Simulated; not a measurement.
# ReHg2, a composed functional: a self-consistent calculation at fixed positions

Program: an electronic-structure code (development build), plane waves with its own PAW datasets. The cell is a known structure type with other elements put in, at an estimated volume. It was generated, and needn't be a real material.

## Input

Lengths are in Å, energies in eV and positions fractional. Keys for the starting density, mixing and convergence are left out.

```yaml
crystal:
  lattice:
    - [0.0, 3.58395948, 3.58395948]
    - [3.58395948, 0.0, 3.58395948]
    - [3.58395948, 3.58395948, 0.0]
  atoms:
    - { symbol: Re, position: [0.0, 0.0, 0.0], spin: 2.0 }
    - { symbol: Hg, position: [0.25, 0.25, 0.25] }
    - { symbol: Hg, position: [0.75, 0.75, 0.75] }
kpoints:
  mp_grid: { grid: [3, 3, 3], shift: [0, 0, 0] }
magnetization:
  spin_polarized: true
scf:
  occupations: { method: fermi_dirac }
hamiltonian:
  pseudopotentials: { kind: paw }
  xc:
    exchange: pbe
    correlation: pbe
    exx: { coeff: 0.319, omega: 0.308 }
basis:
  ecutwfc: 420
```

## Result

The hybrid ran on the mesh above. Its free energy and density were then corrected to a 4×4×4 mesh, by adding the change that a PBE run showed between the two meshes.

- Free energy: -38500.3179 eV per cell, -12833.4393 eV per atom (its zero depends on the PAW datasets)
- Valence electrons: 55
- k-points at the start of the run: 4
- Spin: collinear
- Total spin moment of the cell: about 2.9 μB

Electrons near each atom are the smooth valence density's integral over a sphere (radii in Å: Re 1.40, Hg 1.40). The spheres may overlap, only waves up to 11 Å⁻¹ are summed, and the values aren't ionic charges. The spin moments are the program's own, from other spheres that don't overlap.

| Atom | Electrons | Spin moment, μB |
|---|---|---|
| Re 1 | 13.04 | 3.49 |
| Hg 2 | 18.46 | -0.03 |
| Hg 3 | 18.46 | -0.03 |

Long-wave Fourier components of the smooth valence density, as its integral over the cell times exp(-iG·r), in electrons:

| h k l | d, Å | Re | Im |
|---|---|---|---|
| 1 1 1 | 4.138 | 10.6 | 0.00 |
| 0 0 1 | 4.138 | 10.6 | 0.00 |
| 0 1 0 | 4.138 | 10.6 | 0.00 |
| 1 0 0 | 4.138 | 10.6 | 0.00 |
| 0 1 1 | 3.584 | -18.8 | 0.00 |
| 1 0 1 | 3.584 | -18.8 | 0.00 |
| 1 1 0 | 3.584 | -18.8 | 0.00 |
| 1 1 2 | 2.534 | 28.0 | 0.00 |
| 1 2 1 | 2.534 | 28.0 | 0.00 |
| 1 -1 0 | 2.534 | 28.0 | 0.00 |
| 2 1 1 | 2.534 | 28.0 | 0.00 |
| 0 1 -1 | 2.534 | 28.0 | 0.00 |
| 1 0 -1 | 2.534 | 28.0 | 0.00 |
| 0 1 2 | 2.161 | 5.24 | 0.00 |

This state isn't known to be the ground state.
